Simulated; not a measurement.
# CeFe2Sb2, r2SCAN +U: a self-consistent calculation at fixed positions

Program: an electronic-structure code (development build), plane waves with its own PAW datasets. The cell is a known structure type with other elements put in, then strained and with its atoms displaced. It was generated, and needn't be a real material.

## Input

Lengths are in Å, energies in eV and positions fractional. Keys for the starting density, mixing and convergence are left out.

```yaml
crystal:
  lattice:
    - [0.014109, 4.262453, -0.029017]
    - [4.260984, 0.014109, -0.016864]
    - [2.160053, 2.177007, -5.760035]
  atoms:
    - { symbol: Ce, position: [0.982539, 0.021164, 0.014951], spin: 1.0 }
    - { symbol: Fe, position: [0.770131, 0.237436, 0.502801], spin: 4.0 }
    - { symbol: Fe, position: [0.217311, 0.758606, 0.517343], spin: 4.0 }
    - { symbol: Sb, position: [0.39479, 0.359191, 0.253872] }
    - { symbol: Sb, position: [0.656669, 0.616943, 0.749094] }
kpoints:
  mp_grid: { grid: [5, 5, 3], shift: [0.0, 0.0, 0.5] }
magnetization:
  spin_polarized: true
scf:
  occupations: { method: fermi_dirac }
  lower_state_search: full
hamiltonian:
  pseudopotentials: { kind: paw }
  xc: r2scan
  hubbard:
    projectors: atomic
    sites:
      - { species: Ce, l: f, u_eff: 2.21 }
      - { species: Fe, l: d, u_eff: 5.1 }
basis:
  ecutwfc: 500
```

## Result

- Free energy: -28556.5519 eV per cell, -5711.3104 eV per atom (its zero depends on the PAW datasets)
- Energy extrapolated to zero smearing: -28556.5262 eV per cell
- Valence electrons: 74
- k-points at the start of the run: 38
- Spin: collinear
- Total spin moment of the cell: about -1.1 μB

Electrons near each atom are the smooth valence density's integral over a sphere (radii in Å: Ce 1.40, Fe 1.40, Sb 1.40). The spheres may overlap, only waves up to 11 Å⁻¹ are summed, and the values aren't ionic charges. The spin moments are the program's own, from other spheres that don't overlap.

| Atom | Electrons | Spin moment, μB |
|---|---|---|
| Ce 1 | 9.33 | -1.03 |
| Fe 2 | 15.66 | 2.79 |
| Fe 3 | 15.73 | -2.66 |
| Sb 4 | 13.48 | 0.01 |
| Sb 5 | 13.55 | 0.01 |

Long-wave Fourier components of the smooth valence density, as its integral over the cell times exp(-iG·r), in electrons:

| h k l | d, Å | Re | Im |
|---|---|---|---|
| 0 0 1 | 5.737 | -20.3 | 0.98 |
| 1 0 1 | 4.013 | -11.9 | 2.89 |
| 0 1 1 | 4.005 | -11.9 | -2.43 |
| 0 1 0 | 3.984 | -6.61 | -2.01 |
| 1 0 0 | 3.978 | -3.62 | 3.30 |
| 1 1 1 | 3.023 | -0.61 | -2.00 |
| 1 -1 0 | 3.003 | -0.63 | -3.69 |
| 0 0 2 | 2.868 | 8.92 | -3.28 |
| 1 0 2 | 2.866 | 17.6 | -2.63 |
| 0 1 2 | 2.857 | 19.6 | -1.06 |
| 0 1 -1 | 2.835 | 16.1 | 0.86 |
| 1 0 -1 | 2.828 | 11.7 | -1.58 |
| 1 1 2 | 2.691 | 25.6 | -2.42 |
| 1 -1 1 | 2.665 | 24.5 | -0.20 |

This state isn't known to be the ground state. An open f shell has many self-consistent states, and a run often ends in a higher one.
